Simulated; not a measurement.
# K4Cl8Cr2, LDA: a self-consistent calculation at fixed positions

Program: an electronic-structure code (development build), plane waves with its own PAW datasets. The cell is a known structure type with other elements put in, at an estimated volume. It was generated, and needn't be a real material.

## Input

Lengths are in Å, energies in eV and positions fractional. Keys for the starting density, mixing and convergence are left out.

```yaml
crystal:
  lattice:
    - [4.245834, 0.0, 0.0]
    - [0.0, 12.487969, 0.0]
    - [-0.322605, 0.0, 7.493923]
  atoms:
    - { symbol: K, position: [0.5153, 0.179, 0.4035] }
    - { symbol: K, position: [0.4847, 0.679, 0.0965] }
    - { symbol: K, position: [0.4847, 0.821, 0.5965] }
    - { symbol: K, position: [0.5153, 0.321, 0.9035] }
    - { symbol: Cl, position: [0.0064, 0.1963, 0.121] }
    - { symbol: Cl, position: [0.9936, 0.6963, 0.379] }
    - { symbol: Cl, position: [0.9936, 0.8037, 0.879] }
    - { symbol: Cl, position: [0.0064, 0.3037, 0.621] }
    - { symbol: Cr, position: [0.0, 0.0, 0.0] }
    - { symbol: Cr, position: [0.0, 0.5, 0.5] }
    - { symbol: Cl, position: [0.4433, 0.9528, 0.2479] }
    - { symbol: Cl, position: [0.5567, 0.4528, 0.2521] }
    - { symbol: Cl, position: [0.5567, 0.0472, 0.7521] }
    - { symbol: Cl, position: [0.4433, 0.5472, 0.7479] }
kpoints:
  mp_grid: { grid: [4, 2, 3], shift: [0.0, 0.0, 0.0] }
magnetization:
  spin_polarized: false
scf:
  occupations: { method: fermi_dirac, width: 0.1055 }
  lower_state_search: "off"
hamiltonian:
  pseudopotentials: { kind: paw }
  xc: lda
basis:
  ecutwfc: 420
```

## Result

- Free energy: -20997.2654 eV per cell, -1499.8047 eV per atom (its zero depends on the PAW datasets)
- Energy extrapolated to zero smearing: -20996.7651 eV per cell
- Valence electrons: 120
- k-points at the start of the run: 14
- Spin: not polarised

Electrons near each atom are the smooth valence density's integral over a sphere (radii in Å: K 1.40, Cl 1.28, Cr 1.40). The spheres may overlap, only waves up to 11 Å⁻¹ are summed, and the values aren't ionic charges.

| Atom | Electrons |
|---|---|
| K 1 | 7.85 |
| K 2 | 7.85 |
| K 3 | 7.85 |
| K 4 | 7.85 |
| Cl 5 | 6.17 |
| Cl 6 | 6.17 |
| Cl 7 | 6.17 |
| Cl 8 | 6.17 |
| Cr 9 | 12.65 |
| Cr 10 | 12.65 |
| Cl 11 | 6.12 |
| Cl 12 | 6.12 |
| Cl 13 | 6.12 |
| Cl 14 | 6.12 |

Long-wave Fourier components of the smooth valence density, as its integral over the cell times exp(-iG·r), in electrons:

| h k l | d, Å | Re | Im |
|---|---|---|---|
| 0 1 1 | 6.426 | 20.4 | 0.00 |
| 0 1 -1 | 6.426 | 20.4 | 0.00 |
| 0 2 0 | 6.244 | 6.92 | 0.00 |
| 0 2 1 | 4.797 | -9.41 | 0.00 |
| 0 2 -1 | 4.797 | 9.41 | 0.00 |
| 1 0 0 | 4.242 | -2.31 | 0.00 |
| 1 1 0 | 4.016 | 3.43 | 0.00 |
| 1 -1 0 | 4.016 | -3.43 | 0.00 |
| 0 0 2 | 3.747 | 12.0 | 0.00 |
| 0 3 1 | 3.639 | 28.6 | 0.00 |
| 0 3 -1 | 3.639 | 28.6 | 0.00 |
| 1 1 -1 | 3.602 | 38.3 | 0.00 |
| 1 -1 -1 | 3.602 | 38.3 | 0.00 |
| 0 1 2 | 3.589 | 3.34 | 0.00 |

This state isn't known to be the ground state.
